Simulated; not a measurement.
# K3Se2O8H, a composed functional: a self-consistent calculation at fixed positions

Program: an electronic-structure code (development build), plane waves with its own PAW datasets. The cell is a known structure type with other elements put in, then strained and with its atoms displaced. It was generated, and needn't be a real material.

## Input

Lengths are in Å, energies in eV and positions fractional. Keys for the starting density, mixing and convergence are left out.

```yaml
crystal:
  lattice:
    - [5.284849, 2.982034, -0.173392]
    - [5.364146, -3.117373, -0.115237]
    - [3.348984, 0.031174, -7.513875]
  atoms:
    - { symbol: K, position: [0.003077, 0.995749, 0.99965] }
    - { symbol: K, position: [0.193698, 0.200677, 0.396497] }
    - { symbol: K, position: [0.801684, 0.803897, 0.607107] }
    - { symbol: Se, position: [0.427494, 0.423413, 0.765881] }
    - { symbol: Se, position: [0.56552, 0.574973, 0.237216] }
    - { symbol: O, position: [0.697276, 0.271042, 0.310899] }
    - { symbol: O, position: [0.718662, 0.30421, 0.689452] }
    - { symbol: O, position: [0.304196, 0.718418, 0.691171] }
    - { symbol: O, position: [0.270014, 0.696192, 0.310913] }
    - { symbol: O, position: [0.39201, 0.386879, 0.97745] }
    - { symbol: O, position: [0.608598, 0.606022, 0.023197] }
    - { symbol: O, position: [0.281827, 0.288303, 0.740261] }
    - { symbol: O, position: [0.712611, 0.718459, 0.263489] }
    - { symbol: H, position: [0.506551, 0.496726, 0.001161] }
kpoints:
  mp_grid: { grid: [4, 4, 3], shift: [0.0, 0.5, 0.0] }
magnetization:
  spin_polarized: false
scf:
  occupations: { method: fermi_dirac }
  lower_state_search: "off"
hamiltonian:
  pseudopotentials: { kind: paw }
  xc: { exchange: r2scan, correlation: pbe }
basis:
  ecutwfc: 500
```

## Result

- Free energy: -20144.7814 eV per cell, -1438.9130 eV per atom (its zero depends on the PAW datasets)
- Energy extrapolated to zero smearing: -20144.7814 eV per cell
- Valence electrons: 108
- k-points at the start of the run: 24
- Spin: not polarised

Electrons near each atom are the smooth valence density's integral over a sphere (radii in Å: K 1.40, Se 1.40, O 0.95, H 0.66). The spheres may overlap, only waves up to 11 Å⁻¹ are summed, and the values aren't ionic charges.

| Atom | Electrons |
|---|---|
| K 1 | 7.80 |
| K 2 | 7.79 |
| K 3 | 7.79 |
| Se 4 | 19.81 |
| Se 5 | 19.17 |
| O 6 | 5.88 |
| O 7 | 6.09 |
| O 8 | 5.97 |
| O 9 | 6.04 |
| O 10 | 5.96 |
| O 11 | 5.96 |
| O 12 | 5.89 |
| O 13 | 5.80 |
| H 14 | 0.74 |

Long-wave Fourier components of the smooth valence density, as the integral over the cell of the density times exp(-iG·r), in electrons:

| h k l | d, Å | Re | Im |
|---|---|---|---|
| 0 0 1 | 7.419 | 0.91 | 0.17 |
| 0 1 0 | 5.223 | -29.5 | -0.24 |
| 1 1 1 | 5.179 | -16.2 | -0.34 |
| 1 0 0 | 5.075 | -29.6 | -0.65 |
| 1 1 0 | 4.803 | 26.7 | 1.24 |
| 0 1 1 | 4.789 | 9.68 | -0.37 |
| 1 0 1 | 4.769 | 8.55 | -0.39 |
| 0 1 -1 | 3.891 | -19.6 | 0.21 |
| 1 1 2 | 3.848 | -14.3 | -0.89 |
| 1 0 -1 | 3.780 | -18.9 | -0.34 |
| 0 0 2 | 3.710 | -28.8 | 0.69 |
| 1 0 2 | 3.421 | 37.1 | 0.27 |
| 1 1 -1 | 3.415 | 34.0 | 0.60 |
| 0 1 2 | 3.393 | 36.6 | -0.51 |

This state isn't known to be the ground state.
